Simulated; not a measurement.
# Sc2Cl6, r2SCAN: a self-consistent calculation at fixed positions

Program: an electronic-structure code (development build), plane waves with its own PAW datasets. The cell is a known structure type with other elements put in, at an estimated volume. It was generated, and needn't be a real material.

## Input

Lengths are in Å, energies in eV and positions fractional. Keys for the starting density, mixing and convergence are left out.

```yaml
crystal:
  lattice:
    - [7.229045, 0.0, 0.0]
    - [-3.614523, 6.260539, 0.0]
    - [0.0, 0.0, 4.151313]
  atoms:
    - { symbol: Sc, position: [0.3333, 0.6667, 0.25] }
    - { symbol: Sc, position: [0.6666, 0.3333, 0.75] }
    - { symbol: Cl, position: [0.375, 0.292, 0.25] }
    - { symbol: Cl, position: [0.083, 0.375, 0.75] }
    - { symbol: Cl, position: [0.708, 0.083, 0.25] }
    - { symbol: Cl, position: [0.625, 0.708, 0.75] }
    - { symbol: Cl, position: [0.917, 0.625, 0.25] }
    - { symbol: Cl, position: [0.292, 0.917, 0.75] }
kpoints:
  mp_grid: { grid: [3, 3, 4], shift: [0.0, 0.0, 0.0] }
magnetization:
  spin_polarized: false
scf:
  occupations: { method: fermi_dirac }
  lower_state_search: "off"
hamiltonian:
  pseudopotentials: { kind: paw }
  xc: r2scan
basis:
  ecutwfc: 500
```

## Result

- Free energy: -10799.0742 eV per cell, -1349.8843 eV per atom (its zero depends on the PAW datasets)
- Energy extrapolated to zero smearing: -10799.0742 eV per cell
- Valence electrons: 64
- k-points at the start of the run: 15
- Spin: not polarised

Electrons near each atom are the smooth valence density's integral over a sphere (radii in Å: Sc 1.40, Cl 1.28). The spheres may overlap, only waves up to 11 Å⁻¹ are summed, and the values aren't ionic charges.

| Atom | Electrons |
|---|---|
| Sc 1 | 9.01 |
| Sc 2 | 9.01 |
| Cl 3 | 6.19 |
| Cl 4 | 6.19 |
| Cl 5 | 6.19 |
| Cl 6 | 6.19 |
| Cl 7 | 6.19 |
| Cl 8 | 6.19 |

Long-wave Fourier components of the smooth valence density, as the integral over the cell of the density times exp(-iG·r), in electrons:

| h k l | d, Å | Re | Im |
|---|---|---|---|
| 0 1 0 | 6.261 | -10.2 | 0.00 |
| 1 -1 0 | 6.261 | -10.3 | 0.00 |
| 1 0 0 | 6.261 | -10.3 | 0.00 |
| 1 -2 0 | 3.615 | 3.52 | 0.00 |
| 1 1 0 | 3.615 | 3.51 | 0.00 |
| 2 -1 0 | 3.615 | 3.52 | 0.01 |
| 0 1 1 | 3.460 | 5.38 | 0.00 |
| 0 1 -1 | 3.460 | -5.38 | 0.00 |
| 1 -1 1 | 3.460 | 5.38 | 0.00 |
| 1 -1 -1 | 3.460 | -5.38 | 0.00 |
| 1 0 1 | 3.460 | -5.38 | 0.00 |
| 1 0 -1 | 3.460 | 5.38 | 0.00 |
| 0 2 0 | 3.130 | -8.81 | 0.00 |
| 2 -2 0 | 3.130 | -8.80 | 0.00 |

This state isn't known to be the ground state.
